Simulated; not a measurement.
# Nb3Nd, PBE with spin-orbit coupling: a self-consistent calculation at fixed positions

Program: an electronic-structure code (development build), plane waves with its own PAW datasets. The cell is a known structure type with other elements put in, at an estimated volume. It was generated, and needn't be a real material.

## Input

Lengths are in Å, energies in eV and positions fractional. Keys for the starting density, mixing and convergence are left out.

```yaml
crystal:
  lattice:
    - [4.13936638, 0.0, 0.0]
    - [0.0, 4.13936638, 0.0]
    - [0.0, 0.0, 4.13936638]
  atoms:
    - { symbol: Nb, position: [0.0, 0.5, 0.5], spin: 1, spin_axis: [-0.01267, -0.40227, -0.91543] }
    - { symbol: Nb, position: [0.5, 0.0, 0.5], spin: 1, spin_axis: [-0.01267, -0.40227, -0.91543] }
    - { symbol: Nb, position: [0.5, 0.5, 0.0], spin: 1, spin_axis: [-0.01267, -0.40227, -0.91543] }
    - { symbol: Nd, position: [0.0, 0.0, 0.0], spin: 3, spin_axis: [-0.01267, -0.40227, -0.91543] }
kpoints:
  mp_grid: { grid: [4, 4, 4], shift: [0.0, 0.0, 0.0] }
magnetization:
  noncollinear: true
  spin_orbit: true
scf:
  occupations: { method: fermi_dirac }
hamiltonian:
  pseudopotentials: { kind: paw_fr }
  xc: pbe
basis:
  ecutwfc: 420
```

## Result

- Free energy: -20995.4211 eV per cell, -5248.8553 eV per atom (its zero depends on the PAW datasets)
- Energy extrapolated to zero smearing: -20995.3212 eV per cell
- Valence electrons: 53
- k-points at the start of the run: 36
- Spin: spinor wavefunctions
- Total spin moment of the cell: about (-0.1, -2.7, -2.8) μB

Electrons near each atom are the smooth valence density's integral over a sphere (radii in Å: Nb 1.40, Nd 1.40). The spheres may overlap, only waves up to 11 Å⁻¹ are summed, and the values aren't ionic charges. The spin moments are the program's own, under a smooth weight round each atom that overlaps its neighbours', so an atom can show some of a neighbour's spin and they needn't add up to the total.

| Atom | Electrons | Spin moment (x, y, z), μB |
|---|---|---|
| Nb 1 | 11.63 | 0.00, -0.10, -0.11 |
| Nb 2 | 11.63 | 0.00, -0.10, -0.11 |
| Nb 3 | 11.63 | 0.00, -0.10, -0.11 |
| Nd 4 | 12.21 | -0.08, -1.91, -2.01 |

Long-wave Fourier components of the smooth valence density, as its integral over the cell times exp(-iG·r), in electrons:

| h k l | d, Å | Re | Im |
|---|---|---|---|
| 0 0 1 | 4.139 | 0.12 | 0.00 |
| 0 1 0 | 4.139 | 0.12 | 0.00 |
| 1 0 0 | 4.139 | 0.12 | 0.00 |
| 0 1 1 | 2.927 | -0.24 | 0.00 |
| 0 1 -1 | 2.927 | -0.23 | 0.00 |
| 1 0 1 | 2.927 | -0.23 | 0.00 |
| 1 0 -1 | 2.927 | -0.23 | 0.00 |
| 1 1 0 | 2.927 | -0.23 | 0.00 |
| 1 -1 0 | 2.927 | -0.23 | 0.00 |
| 1 1 1 | 2.390 | 19.7 | 0.00 |
| 1 1 -1 | 2.390 | 19.7 | 0.00 |
| 1 -1 1 | 2.390 | 19.7 | 0.00 |
| 1 -1 -1 | 2.390 | 19.7 | 0.00 |
| 0 0 2 | 2.070 | 15.2 | 0.00 |

This state isn't known to be the ground state. An open f shell has many self-consistent states, and a run often ends in a higher one.
